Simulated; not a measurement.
# LaRh3Si, PBE with spin-orbit coupling: a self-consistent calculation at fixed positions

Program: an electronic-structure code (development build), plane waves with its own PAW datasets. The cell is a known structure type with other elements put in, at an estimated volume. It was generated, and needn't be a real material.

## Input

Lengths are in Å, energies in eV and positions fractional. Keys for the starting density, mixing and convergence are left out.

```yaml
crystal:
  lattice:
    - [4.424516, 0.0, 0.0]
    - [0.0, 4.424516, 0.0]
    - [0.0, 0.0, 4.424516]
  atoms:
    - { symbol: La, position: [0.0, 0.0, 0.0] }
    - { symbol: Rh, position: [0.0, 0.5, 0.5] }
    - { symbol: Rh, position: [0.5, 0.0, 0.5] }
    - { symbol: Rh, position: [0.5, 0.5, 0.0] }
    - { symbol: Si, position: [0.5, 0.5, 0.5] }
kpoints:
  mp_grid: { grid: [4, 4, 4], shift: [0.0, 0.0, 0.0] }
magnetization:
  noncollinear: true
  spin_orbit: true
scf:
  occupations: { method: fermi_dirac }
hamiltonian:
  pseudopotentials: { kind: paw_fr }
  xc: pbe
basis:
  ecutwfc: 420
```

## Result

- Free energy: -26108.4024 eV per cell, -5221.6805 eV per atom (its zero depends on the PAW datasets)
- Energy extrapolated to zero smearing: -26108.3867 eV per cell
- Valence electrons: 66
- k-points at the start of the run: 10
- Spin: spinor wavefunctions, with every site's spin moment under 0.01 μB

Electrons near each atom are the smooth valence density's integral over a sphere (radii in Å: La 1.40, Rh 1.40, Si 1.40). The spheres may overlap, only waves up to 11 Å⁻¹ are summed, and the values aren't ionic charges.

| Atom | Electrons |
|---|---|
| La 1 | 8.24 |
| Rh 2 | 16.51 |
| Rh 3 | 16.51 |
| Rh 4 | 16.51 |
| Si 5 | 5.07 |

Long-wave Fourier components of the smooth valence density, as its integral over the cell times exp(-iG·r), in electrons:

| h k l | d, Å | Re | Im |
|---|---|---|---|
| 0 0 1 | 4.425 | -9.23 | 0.00 |
| 0 1 0 | 4.425 | -9.23 | 0.00 |
| 1 0 0 | 4.425 | -9.23 | 0.00 |
| 0 1 1 | 3.129 | -5.64 | 0.00 |
| 0 1 -1 | 3.129 | -5.64 | 0.00 |
| 1 0 1 | 3.129 | -5.64 | 0.00 |
| 1 0 -1 | 3.129 | -5.64 | 0.00 |
| 1 1 0 | 3.129 | -5.64 | 0.00 |
| 1 -1 0 | 3.129 | -5.64 | 0.00 |
| 1 1 1 | 2.554 | 29.8 | 0.00 |
| 1 1 -1 | 2.554 | 29.8 | 0.00 |
| 1 -1 1 | 2.554 | 29.8 | 0.00 |
| 1 -1 -1 | 2.554 | 29.8 | 0.00 |
| 0 0 2 | 2.212 | 25.4 | 0.00 |

This state isn't known to be the ground state.
